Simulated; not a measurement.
# RbHgF3, HSE06 with spin-orbit coupling: a self-consistent calculation at fixed positions

Program: an electronic-structure code (development build), plane waves with its own PAW datasets. The cell is strained, with displaced atoms. It was generated, and needn't be a real material.

## Input

Lengths are in Å, energies in eV and positions fractional. Keys for the starting density, mixing and convergence are left out.

```yaml
crystal:
  lattice:
    - [4.428957, 0.018311, -0.000941]
    - [0.018311, 4.399496, 0.040801]
    - [-0.000941, 0.040801, 4.503654]
  atoms:
    - { symbol: Rb, position: [0.004875, 0.015951, 0.97796] }
    - { symbol: Hg, position: [0.480045, 0.47212, 0.486731] }
    - { symbol: F, position: [0.005444, 0.488061, 0.496817] }
    - { symbol: F, position: [0.528926, 0.984327, 0.525038] }
    - { symbol: F, position: [0.495186, 0.517722, 0.963836] }
kpoints:
  mp_grid: { grid: [2, 3, 2], shift: [0, 0, 0] }
magnetization:
  noncollinear: true
  spin_orbit: true
scf:
  occupations: { method: fermi_dirac }
hamiltonian:
  pseudopotentials: { kind: paw_fr }
  xc: hse06
basis:
  ecutwfc: 420
```

## Result

The hybrid ran on the mesh above. Its free energy and density were then corrected to a 4×4×4 mesh, by adding the change that a PBE run showed between the two meshes.

- Free energy: -19526.5866 eV per cell, -3905.3173 eV per atom (its zero depends on the PAW datasets)
- Valence electrons: 50
- k-points at the start of the run: 8
- Spin: spinor wavefunctions, with every site's spin moment under 0.01 μB

Electrons near each atom are the smooth valence density's integral over a sphere (radii in Å: Rb 1.40, Hg 1.40, F 0.96). The spheres may overlap, only waves up to 11 Å⁻¹ are summed, and the values aren't ionic charges.

| Atom | Electrons |
|---|---|
| Rb 1 | 7.45 |
| Hg 2 | 18.54 |
| F 3 | 6.74 |
| F 4 | 6.73 |
| F 5 | 6.73 |

Long-wave Fourier components of the smooth valence density, as the integral over the cell of the density times exp(-iG·r), in electrons:

| h k l | d, Å | Re | Im |
|---|---|---|---|
| 0 0 1 | 4.503 | -16.2 | 1.85 |
| 1 0 0 | 4.429 | -15.9 | -1.39 |
| 0 1 0 | 4.399 | -15.8 | -2.46 |
| 0 1 1 | 3.176 | 11.4 | 3.75 |
| 1 0 -1 | 3.158 | 11.8 | 1.06 |
| 1 0 1 | 3.157 | 11.3 | -0.09 |
| 1 1 0 | 3.134 | 11.0 | 3.04 |
| 0 1 -1 | 3.118 | 11.9 | 0.89 |
| 1 -1 0 | 3.108 | 11.7 | 2.64 |
| 1 1 1 | 2.588 | 8.16 | -4.27 |
| 1 -1 -1 | 2.574 | 7.52 | -0.45 |
| 1 1 -1 | 2.557 | 7.38 | -4.24 |
| 1 -1 1 | 2.542 | 6.57 | -0.47 |
| 0 0 2 | 2.252 | 24.5 | 3.05 |

This state isn't known to be the ground state.
